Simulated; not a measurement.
# Lu6ReBi2, PBE: a self-consistent calculation at fixed positions

Program: an electronic-structure code (development build), plane waves with its own PAW datasets. The cell is a known structure type with other elements put in, then strained and with its atoms displaced. It was generated, and needn't be a real material.

## Input

Lengths are in Å, energies in eV and positions fractional. Keys for the starting density, mixing and convergence are left out.

```yaml
crystal:
  lattice:
    - [3.961031, 6.862255, -0.000251]
    - [-3.967978, 6.866265, 0.001341]
    - [-0.000855, 0.000338, 4.25949]
  atoms:
    - { symbol: Lu, position: [0.230914, 0.763248, 0.986969] }
    - { symbol: Lu, position: [0.755374, 0.005887, 0.00025] }
    - { symbol: Lu, position: [0.999431, 0.250767, 0.999501] }
    - { symbol: Re, position: [0.00929, 0.990431, 0.481318] }
    - { symbol: Lu, position: [0.598263, 0.408032, 0.500542] }
    - { symbol: Lu, position: [0.388191, 0.004041, 0.509407] }
    - { symbol: Lu, position: [0.99051, 0.619925, 0.475074] }
    - { symbol: Bi, position: [0.339626, 0.338238, 0.0184] }
    - { symbol: Bi, position: [0.657287, 0.673757, 0.991757] }
kpoints:
  mp_grid: { grid: [3, 3, 4], shift: [0.0, 0.5, 0.5] }
magnetization:
  spin_polarized: false
scf:
  occupations: { method: cold, width: 0.0332 }
  lower_state_search: "off"
hamiltonian:
  pseudopotentials: { kind: paw }
  xc: pbe
basis:
  ecutwfc: 420
```

## Result

- Free energy: -124059.3112 eV per cell, -13784.3679 eV per atom (its zero depends on the PAW datasets)
- Energy extrapolated to zero smearing: -124059.3108 eV per cell
- Valence electrons: 195
- k-points at the start of the run: 18
- Spin: not polarised

Electrons near each atom are the smooth valence density's integral over a sphere (radii in Å: Lu 1.40, Re 1.40, Bi 1.40). The spheres may overlap, only waves up to 11 Å⁻¹ are summed, and the values aren't ionic charges.

| Atom | Electrons |
|---|---|
| Lu 1 | 23.07 |
| Lu 2 | 22.99 |
| Lu 3 | 22.94 |
| Re 4 | 13.65 |
| Lu 5 | 22.81 |
| Lu 6 | 22.83 |
| Lu 7 | 22.84 |
| Bi 8 | 13.12 |
| Bi 9 | 13.12 |

Long-wave Fourier components of the smooth valence density, as its integral over the cell times exp(-iG·r), in electrons:

| h k l | d, Å | Re | Im |
|---|---|---|---|
| 0 1 0 | 6.869 | 12.2 | 2.96 |
| 1 1 0 | 6.864 | 13.3 | 0.55 |
| 1 0 0 | 6.863 | 12.4 | -0.87 |
| 0 0 1 | 4.260 | 10.5 | -2.22 |
| 1 2 0 | 3.965 | -15.9 | -2.75 |
| 1 -1 0 | 3.965 | -9.76 | -10.5 |
| 2 1 0 | 3.962 | -13.4 | 4.84 |
| 0 1 1 | 3.621 | 11.2 | -0.48 |
| 1 0 -1 | 3.620 | 12.0 | 5.38 |
| 1 1 1 | 3.619 | 15.9 | 3.55 |
| 0 1 -1 | 3.619 | 12.6 | -5.49 |
| 1 1 -1 | 3.619 | 7.78 | -0.61 |
| 1 0 1 | 3.619 | 14.0 | -3.56 |
| 0 2 0 | 3.435 | 8.70 | 1.27 |

This state isn't known to be the ground state.
